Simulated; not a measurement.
# Ca2K4C4O12, r2SCAN: a self-consistent calculation at fixed positions

Program: an electronic-structure code (development build), plane waves with its own PAW datasets. The cell is a slab in vacuum. It was generated, and needn't be a real material.

## Input

Lengths are in Å, energies in eV and positions fractional. Keys for the starting density, mixing and convergence are left out.

```yaml
crystal:
  lattice:
    - [5.330872, 0.0, 0.0]
    - [-2.659259, 6.171471, 0.0]
    - [0.0, 0.0, 25.03295846]
  atoms:
    - { symbol: Ca, position: [0.046869, 3.8e-05, 0.33955236] }
    - { symbol: Ca, position: [0.454697, 0.793704, 0.51839622] }
    - { symbol: K, position: [0.356499, 0.575102, 0.38342248] }
    - { symbol: K, position: [0.759759, 0.404074, 0.55900017] }
    - { symbol: K, position: [0.156947, 0.191964, 0.48098891] }
    - { symbol: K, position: [0.567938, 0.999201, 0.66044765] }
    - { symbol: C, position: [0.868525, 0.622948, 0.44776255] }
    - { symbol: C, position: [0.292647, 0.448498, 0.6275195] }
    - { symbol: C, position: [0.637823, 0.163531, 0.41742539] }
    - { symbol: C, position: [0.053122, 0.960524, 0.59378884] }
    - { symbol: O, position: [0.652276, 0.609003, 0.47029908] }
    - { symbol: O, position: [0.080406, 0.419097, 0.6517021] }
    - { symbol: O, position: [0.078395, 0.600014, 0.46976547] }
    - { symbol: O, position: [0.48396, 0.429452, 0.65050085] }
    - { symbol: O, position: [0.905013, 0.670925, 0.39998457] }
    - { symbol: O, position: [0.301112, 0.488659, 0.57679367] }
    - { symbol: O, position: [0.858854, 0.172258, 0.39408049] }
    - { symbol: O, position: [0.270184, 0.993163, 0.5702898] }
    - { symbol: O, position: [0.599839, 0.078623, 0.46204275] }
    - { symbol: O, position: [0.047995, 0.912116, 0.64564807] }
    - { symbol: O, position: [0.446562, 0.161155, 0.39140573] }
    - { symbol: O, position: [0.869038, 0.984345, 0.5715899] }
kpoints:
  mp_grid: { grid: [4, 3, 1], shift: [0.0, 0.0, 0.0] }
magnetization:
  spin_polarized: false
scf:
  occupations: { method: fermi_dirac }
  lower_state_search: "off"
hamiltonian:
  pseudopotentials: { kind: paw }
  xc: r2scan
efield:
  axis: 3
  dipole_correction: true
basis:
  ecutwfc: 500
```

## Result

- Free energy: -17650.6023 eV per cell, -802.3001 eV per atom (its zero depends on the PAW datasets)
- Energy extrapolated to zero smearing: -17650.4830 eV per cell
- Valence electrons: 144
- k-points at the start of the run: 7
- Spin: not polarised

Electrons near each atom are the smooth valence density's integral over a sphere (radii in Å: Ca 1.40, K 1.40, C 1.06, O 0.95). The spheres may overlap, only waves up to 11 Å⁻¹ are summed, and the values aren't ionic charges.

| Atom | Electrons |
|---|---|
| Ca 1 | 8.31 |
| Ca 2 | 8.56 |
| K 3 | 7.86 |
| K 4 | 7.86 |
| K 5 | 7.88 |
| K 6 | 7.83 |
| C 7 | 6.23 |
| C 8 | 6.47 |
| C 9 | 6.50 |
| C 10 | 6.42 |
| O 11 | 6.06 |
| O 12 | 5.96 |
| O 13 | 5.98 |
| O 14 | 5.98 |
| O 15 | 6.07 |
| O 16 | 5.97 |
| O 17 | 6.00 |
| O 18 | 6.08 |
| O 19 | 6.09 |
| O 20 | 5.84 |
| O 21 | 6.12 |
| O 22 | 6.14 |

Long-wave Fourier components of the smooth valence density, as its integral over the cell times exp(-iG·r), in electrons:

| h k l | d, Å | Re | Im |
|---|---|---|---|
| 0 0 1 | 25.033 | -115 | 6.25 |
| 0 0 2 | 12.517 | 49.6 | -5.34 |
| 0 0 3 | 8.344 | 9.13 | -3.18 |
| 0 0 4 | 6.258 | -30.6 | 11.5 |
| 0 1 0 | 6.171 | 6.39 | -3.10 |
| 0 1 1 | 5.992 | -1.93 | -1.43 |
| 0 1 -1 | 5.992 | -3.57 | 3.72 |
| 0 1 2 | 5.535 | -4.32 | 4.48 |
| 0 1 -2 | 5.535 | -4.04 | 2.30 |
| 0 0 5 | 5.007 | 17.8 | -10.8 |
| 0 1 3 | 4.962 | 5.24 | -3.36 |
| 0 1 -3 | 4.962 | 8.73 | -11.7 |
| 1 0 0 | 4.896 | 1.73 | -5.90 |
| 1 -1 0 | 4.892 | 4.70 | 2.02 |

This state isn't known to be the ground state.
